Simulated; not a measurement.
# CdF, a composed functional: a self-consistent calculation at fixed positions

Program: an electronic-structure code (development build), plane waves with its own PAW datasets. The cell is a known structure type with other elements put in, at an estimated volume. It was generated, and needn't be a real material.

## Input

Lengths are in Å, energies in eV and positions fractional. Keys for the starting density, mixing and convergence are left out.

```yaml
crystal:
  lattice:
    - [0.0, 2.722808, 2.722808]
    - [2.722808, 0.0, 2.722808]
    - [2.722808, 2.722808, 0.0]
  atoms:
    - { symbol: Cd, position: [0.0, 0.0, 0.0] }
    - { symbol: F, position: [0.25, 0.25, 0.25] }
kpoints:
  mp_grid: { grid: [6, 6, 6], shift: [0.0, 0.0, 0.0] }
magnetization:
  spin_polarized: false
scf:
  occupations: { method: gaussian, width: 0.1207 }
  lower_state_search: "off"
hamiltonian:
  pseudopotentials: { kind: paw }
  xc: { exchange: pbe, correlation: none }
basis:
  ecutwfc: 420
```

## Result

- Free energy: -8984.4692 eV per cell, -4492.2346 eV per atom (its zero depends on the PAW datasets)
- Energy extrapolated to zero smearing: -8984.4659 eV per cell
- Valence electrons: 27
- k-points at the start of the run: 16
- Spin: not polarised

Electrons near each atom are the smooth valence density's integral over a sphere (radii in Å: Cd 1.40, F 0.96). The spheres may overlap, only waves up to 11 Å⁻¹ are summed, and the values aren't ionic charges.

| Atom | Electrons |
|---|---|
| Cd 1 | 18.53 |
| F 2 | 6.65 |

Long-wave Fourier components of the smooth valence density, as its integral over the cell times exp(-iG·r), in electrons:

| h k l | d, Å | Re | Im |
|---|---|---|---|
| 0 0 1 | 3.144 | 13.8 | -5.59 |
| 0 1 0 | 3.144 | 13.8 | -5.59 |
| 1 0 0 | 3.144 | 13.8 | -5.59 |
| 1 1 1 | 3.144 | 13.8 | 5.59 |
| 0 1 1 | 2.723 | 7.39 | 0.00 |
| 1 0 1 | 2.723 | 7.39 | 0.00 |
| 1 1 0 | 2.723 | 7.39 | 0.00 |
| 1 2 1 | 1.925 | 12.7 | 0.00 |
| 2 1 1 | 1.925 | 12.7 | 0.00 |
| 0 1 -1 | 1.925 | 12.7 | 0.00 |
| 1 0 -1 | 1.925 | 12.7 | 0.00 |
| 1 1 2 | 1.925 | 12.7 | 0.00 |
| 1 -1 0 | 1.925 | 12.7 | 0.00 |
| 0 1 2 | 1.642 | 6.97 | 3.05 |

This state isn't known to be the ground state.
